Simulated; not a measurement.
# GeKAg2Se4, r2SCAN: a self-consistent calculation at fixed positions

Program: an electronic-structure code (development build), plane waves with its own PAW datasets. The cell is a known structure type with other elements put in, at an estimated volume. It was generated, and needn't be a real material.

## Input

Lengths are in Å, energies in eV and positions fractional. Keys for the starting density, mixing and convergence are left out.

```yaml
crystal:
  lattice:
    - [-3.522588, 3.624902, 4.119002]
    - [3.522588, -3.624902, 4.119002]
    - [3.522588, 3.624902, -4.119002]
  atoms:
    - { symbol: Ge, position: [0.5, 0.5, 0.0] }
    - { symbol: K, position: [0.0, 0.0, 0.0] }
    - { symbol: Ag, position: [0.7092, 0.2092, 0.5] }
    - { symbol: Ag, position: [0.2908, 0.7908, 0.5] }
    - { symbol: Se, position: [0.85125, 0.85325, 0.384] }
    - { symbol: Se, position: [0.46925, 0.46725, 0.616] }
    - { symbol: Se, position: [0.14875, 0.53275, 0.002] }
    - { symbol: Se, position: [0.53075, 0.14675, 0.998] }
kpoints:
  mp_grid: { grid: [4, 4, 4], shift: [0.5, 0.5, 0.5] }
magnetization:
  spin_polarized: false
scf:
  occupations: { method: fermi_dirac }
  lower_state_search: "off"
hamiltonian:
  pseudopotentials: { kind: paw }
  xc: r2scan
basis:
  ecutwfc: 500
```

## Result

- Free energy: -42969.8214 eV per cell, -5371.2277 eV per atom (its zero depends on the PAW datasets)
- Energy extrapolated to zero smearing: -42969.7739 eV per cell
- Valence electrons: 125
- k-points at the start of the run: 17
- Spin: not polarised

Electrons near each atom are the smooth valence density's integral over a sphere (radii in Å: Ge 1.40, K 1.40, Ag 1.40, Se 1.40). The spheres may overlap, only waves up to 11 Å⁻¹ are summed, and the values aren't ionic charges.

| Atom | Electrons |
|---|---|
| Ge 1 | 13.20 |
| K 2 | 7.81 |
| Ag 3 | 17.95 |
| Ag 4 | 17.95 |
| Se 5 | 15.07 |
| Se 6 | 15.07 |
| Se 7 | 15.07 |
| Se 8 | 15.07 |

Long-wave Fourier components of the smooth valence density, as its integral over the cell times exp(-iG·r), in electrons:

| h k l | d, Å | Re | Im |
|---|---|---|---|
| 0 1 -1 | 5.442 | -24.1 | 0.00 |
| 1 0 0 | 5.442 | -24.1 | 0.00 |
| 0 1 0 | 5.354 | -6.99 | 0.00 |
| 1 0 -1 | 5.354 | -6.99 | 0.00 |
| 0 0 1 | 5.053 | -6.50 | 0.00 |
| 1 -1 0 | 5.053 | -6.50 | 0.00 |
| 1 1 -1 | 4.119 | -30.8 | 0.00 |
| 1 -1 1 | 3.625 | 8.91 | 0.00 |
| 1 -1 -1 | 3.523 | 7.87 | 0.00 |
| 0 2 -1 | 3.192 | 35.6 | -35.7 |
| 1 1 0 | 3.192 | 35.6 | 35.7 |
| 1 1 -2 | 3.192 | 35.6 | 35.7 |
| 2 0 -1 | 3.192 | 35.6 | -35.7 |
| 0 1 -2 | 3.002 | 7.86 | -23.4 |

This state isn't known to be the ground state.
